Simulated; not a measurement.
# Ge8Li4Ca4, PBE: a self-consistent calculation at fixed positions

Program: an electronic-structure code (development build), plane waves with its own PAW datasets. The cell matches entry 7222879 of the Crystallography Open Database, at 1.023 times its volume per atom.

## Input

Lengths are in Å, energies in eV and positions fractional. Keys for the starting density, mixing and convergence are left out.

```yaml
crystal:
  lattice:
    - [8.130557, 0.0, 0.0]
    - [0.0, 3.959491, 0.0]
    - [0.0, 0.0, 10.850818]
  atoms:
    - { symbol: Ge, position: [0.66, 0.25, 0.677] }
    - { symbol: Ge, position: [0.84, 0.75, 0.177] }
    - { symbol: Ge, position: [0.16, 0.25, 0.823] }
    - { symbol: Ge, position: [0.34, 0.75, 0.323] }
    - { symbol: Li, position: [0.995, 0.25, 0.617] }
    - { symbol: Li, position: [0.505, 0.75, 0.117] }
    - { symbol: Li, position: [0.495, 0.25, 0.883] }
    - { symbol: Li, position: [0.005, 0.75, 0.383] }
    - { symbol: Ge, position: [0.227, 0.25, 0.437] }
    - { symbol: Ge, position: [0.273, 0.75, 0.937] }
    - { symbol: Ge, position: [0.727, 0.25, 0.063] }
    - { symbol: Ge, position: [0.773, 0.75, 0.563] }
    - { symbol: Ca, position: [0.135, 0.25, 0.135] }
    - { symbol: Ca, position: [0.365, 0.75, 0.635] }
    - { symbol: Ca, position: [0.635, 0.25, 0.365] }
    - { symbol: Ca, position: [0.865, 0.75, 0.865] }
kpoints:
  mp_grid: { grid: [3, 5, 2], shift: [0.5, 0.5, 0.0] }
magnetization:
  spin_polarized: false
scf:
  occupations: { method: fermi_dirac }
  lower_state_search: "off"
hamiltonian:
  pseudopotentials: { kind: paw }
  xc: pbe
basis:
  ecutwfc: 420
```

## Result

- Free energy: -42454.5022 eV per cell, -2653.4064 eV per atom (its zero depends on the PAW datasets)
- Energy extrapolated to zero smearing: -42454.4140 eV per cell
- Valence electrons: 164
- k-points at the start of the run: 12
- Spin: not polarised

Electrons near each atom are the smooth valence density's integral over a sphere (radii in Å: Ge 1.40, Li 1.40, Ca 1.40). The spheres may overlap, only waves up to 11 Å⁻¹ are summed, and the values aren't ionic charges.

| Atom | Electrons |
|---|---|
| Ge 1 | 13.00 |
| Ge 2 | 13.00 |
| Ge 3 | 13.00 |
| Ge 4 | 13.00 |
| Li 5 | 2.76 |
| Li 6 | 2.76 |
| Li 7 | 2.76 |
| Li 8 | 2.76 |
| Ge 9 | 12.98 |
| Ge 10 | 12.98 |
| Ge 11 | 12.98 |
| Ge 12 | 12.98 |
| Ca 13 | 8.42 |
| Ca 14 | 8.42 |
| Ca 15 | 8.42 |
| Ca 16 | 8.42 |

Long-wave Fourier components of the smooth valence density, as its integral over the cell times exp(-iG·r), in electrons:

| h k l | d, Å | Re | Im |
|---|---|---|---|
| 1 0 1 | 6.507 | 12.5 | 0.00 |
| 1 0 -1 | 6.507 | 12.5 | 0.00 |
| 0 0 2 | 5.425 | 1.67 | 0.00 |
| 1 0 2 | 4.513 | 42.5 | 0.00 |
| 1 0 -2 | 4.513 | -42.5 | 0.00 |
| 2 0 0 | 4.065 | -56.8 | 0.00 |
| 2 0 1 | 3.807 | 10.4 | 0.00 |
| 2 0 -1 | 3.807 | -10.4 | 0.00 |
| 0 1 1 | 3.720 | 8.42 | 0.00 |
| 0 1 -1 | 3.720 | -8.42 | 0.00 |
| 1 1 1 | 3.382 | 10.2 | 0.00 |
| 1 1 -1 | 3.382 | 10.2 | 0.00 |
| 1 -1 1 | 3.382 | -10.2 | 0.00 |
| 1 -1 -1 | 3.382 | -10.2 | 0.00 |

This state isn't known to be the ground state.
